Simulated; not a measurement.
# C3Si3Pt6, r2SCAN: a self-consistent calculation at fixed positions

Program: an electronic-structure code (development build), plane waves with its own PAW datasets. The cell is a known structure type with other elements put in, at an estimated volume. It was generated, and needn't be a real material.

## Input

Lengths are in Å, energies in eV and positions fractional. Keys for the starting density, mixing and convergence are left out.

```yaml
crystal:
  lattice:
    - [5.108715, 0.0, 0.0]
    - [-2.554358, 4.424281, 0.0]
    - [0.0, 0.0, 7.306438]
  atoms:
    - { symbol: C, position: [0.5, 0.0, 0.5] }
    - { symbol: C, position: [0.5, 0.5, 0.83333] }
    - { symbol: C, position: [0.0, 0.5, 0.16667] }
    - { symbol: Si, position: [0.5, 0.0, 0.0] }
    - { symbol: Si, position: [0.5, 0.5, 0.33333] }
    - { symbol: Si, position: [0.0, 0.5, 0.66667] }
    - { symbol: Pt, position: [0.1516, 0.3032, 0.0] }
    - { symbol: Pt, position: [0.8484, 0.1516, 0.33333] }
    - { symbol: Pt, position: [0.6968, 0.8484, 0.66667] }
    - { symbol: Pt, position: [0.8484, 0.6968, 0.0] }
    - { symbol: Pt, position: [0.1516, 0.8484, 0.33333] }
    - { symbol: Pt, position: [0.3032, 0.1516, 0.66667] }
kpoints:
  mp_grid: { grid: [4, 4, 3], shift: [0.0, 0.0, 0.5] }
magnetization:
  spin_polarized: false
scf:
  occupations: { method: fermi_dirac }
  lower_state_search: "off"
hamiltonian:
  pseudopotentials: { kind: paw }
  xc: r2scan
basis:
  ecutwfc: 500
```

## Result

- Free energy: -77884.3738 eV per cell, -6490.3645 eV per atom (its zero depends on the PAW datasets)
- Energy extrapolated to zero smearing: -77884.3092 eV per cell
- Valence electrons: 132
- k-points at the start of the run: 8
- Spin: not polarised

Electrons near each atom are the smooth valence density's integral over a sphere (radii in Å: C 1.06, Si 1.40, Pt 1.40). The spheres may overlap, only waves up to 11 Å⁻¹ are summed, and the values aren't ionic charges.

| Atom | Electrons |
|---|---|
| C 1 | 4.23 |
| C 2 | 4.23 |
| C 3 | 4.23 |
| Si 4 | 2.97 |
| Si 5 | 2.97 |
| Si 6 | 2.97 |
| Pt 7 | 17.45 |
| Pt 8 | 17.45 |
| Pt 9 | 17.45 |
| Pt 10 | 17.45 |
| Pt 11 | 17.45 |
| Pt 12 | 17.45 |

Long-wave Fourier components of the smooth valence density, as its integral over the cell times exp(-iG·r), in electrons:

| h k l | d, Å | Re | Im |
|---|---|---|---|
| 1 0 0 | 4.424 | 18.1 | 0.00 |
| 1 -1 0 | 4.424 | 18.1 | 0.00 |
| 0 1 0 | 4.424 | 18.1 | 0.00 |
| 1 0 1 | 3.784 | 12.8 | -22.2 |
| 1 0 -1 | 3.784 | 12.8 | 22.2 |
| 1 -1 1 | 3.784 | 12.8 | 22.2 |
| 1 -1 -1 | 3.784 | 12.8 | -22.2 |
| 0 1 1 | 3.784 | -25.6 | 0.00 |
| 0 1 -1 | 3.784 | -25.6 | 0.00 |
| 0 1 2 | 2.817 | -12.8 | 0.00 |
| 0 1 -2 | 2.817 | -12.8 | 0.00 |
| 1 0 2 | 2.817 | 6.41 | 11.1 |
| 1 0 -2 | 2.817 | 6.41 | -11.1 |
| 1 -1 2 | 2.817 | 6.41 | -11.1 |

This state isn't known to be the ground state.
